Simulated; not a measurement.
# La4Bi4, r2SCAN: a self-consistent calculation at fixed positions

Program: an electronic-structure code (development build), plane waves with its own PAW datasets. The cell is a known structure type with other elements put in, at an estimated volume, with no exact symmetry. It was generated, and needn't be a real material.

## Input

Lengths are in Å, energies in eV and positions fractional. Keys for the starting density, mixing and convergence are left out.

```yaml
crystal:
  lattice:
    - [-3.30852156, 0.03959332, 3.24722992]
    - [3.30002969, -6.54731669, 3.15955242]
    - [3.57908959, 6.90556222, 3.59698359]
  atoms:
    - { symbol: La, position: [0.035412, 0.982755, 0.971062] }
    - { symbol: La, position: [0.961795, 0.494022, 0.513109] }
    - { symbol: La, position: [0.492934, 0.011494, 0.497022] }
    - { symbol: La, position: [0.537888, 0.49499, 0.991958] }
    - { symbol: Bi, position: [0.004635, 0.219537, 0.742701] }
    - { symbol: Bi, position: [0.017933, 0.719041, 0.243317] }
    - { symbol: Bi, position: [0.516067, 0.213944, 0.248074] }
    - { symbol: Bi, position: [0.55583, 0.735364, 0.74014] }
kpoints:
  mp_grid: { grid: [4, 3, 3], shift: [0.0, 0.5, 0.0] }
magnetization:
  spin_polarized: false
scf:
  occupations: { method: fermi_dirac, width: 0.0588 }
  lower_state_search: "off"
hamiltonian:
  pseudopotentials: { kind: paw }
  xc: r2scan
basis:
  ecutwfc: 500
```

## Result

- Free energy: -74712.4057 eV per cell, -9339.0507 eV per atom (its zero depends on the PAW datasets)
- Energy extrapolated to zero smearing: -74712.4045 eV per cell
- Valence electrons: 104
- k-points at the start of the run: 19
- Spin: not polarised

Electrons near each atom are the smooth valence density's integral over a sphere (radii in Å: La 1.40, Bi 1.40). The spheres may overlap, only waves up to 11 Å⁻¹ are summed, and the values aren't ionic charges.

| Atom | Electrons |
|---|---|
| La 1 | 8.13 |
| La 2 | 8.14 |
| La 3 | 8.15 |
| La 4 | 8.10 |
| Bi 5 | 13.11 |
| Bi 6 | 13.02 |
| Bi 7 | 13.04 |
| Bi 8 | 13.13 |

Long-wave Fourier components of the smooth valence density, as its integral over the cell times exp(-iG·r), in electrons:

| h k l | d, Å | Re | Im |
|---|---|---|---|
| 0 0 1 | 8.113 | -0.88 | 2.63 |
| 0 1 0 | 7.556 | 1.69 | -0.02 |
| 0 1 -1 | 6.712 | -0.07 | 0.64 |
| 0 1 1 | 4.810 | -0.45 | 2.43 |
| 1 0 0 | 4.635 | 0.51 | 4.88 |
| 0 1 -2 | 4.179 | -2.46 | -3.27 |
| 0 0 2 | 4.056 | -18.4 | -1.42 |
| 1 0 -1 | 4.034 | 3.93 | -3.29 |
| 1 0 1 | 4.015 | -2.77 | 0.73 |
| 1 -1 0 | 3.996 | -0.14 | -5.56 |
| 0 2 -1 | 3.946 | 3.34 | 1.28 |
| 1 1 0 | 3.907 | -3.04 | -2.93 |
| 1 -1 1 | 3.846 | -16.3 | 10.6 |
| 1 1 -1 | 3.782 | -17.8 | -0.87 |

This state isn't known to be the ground state.
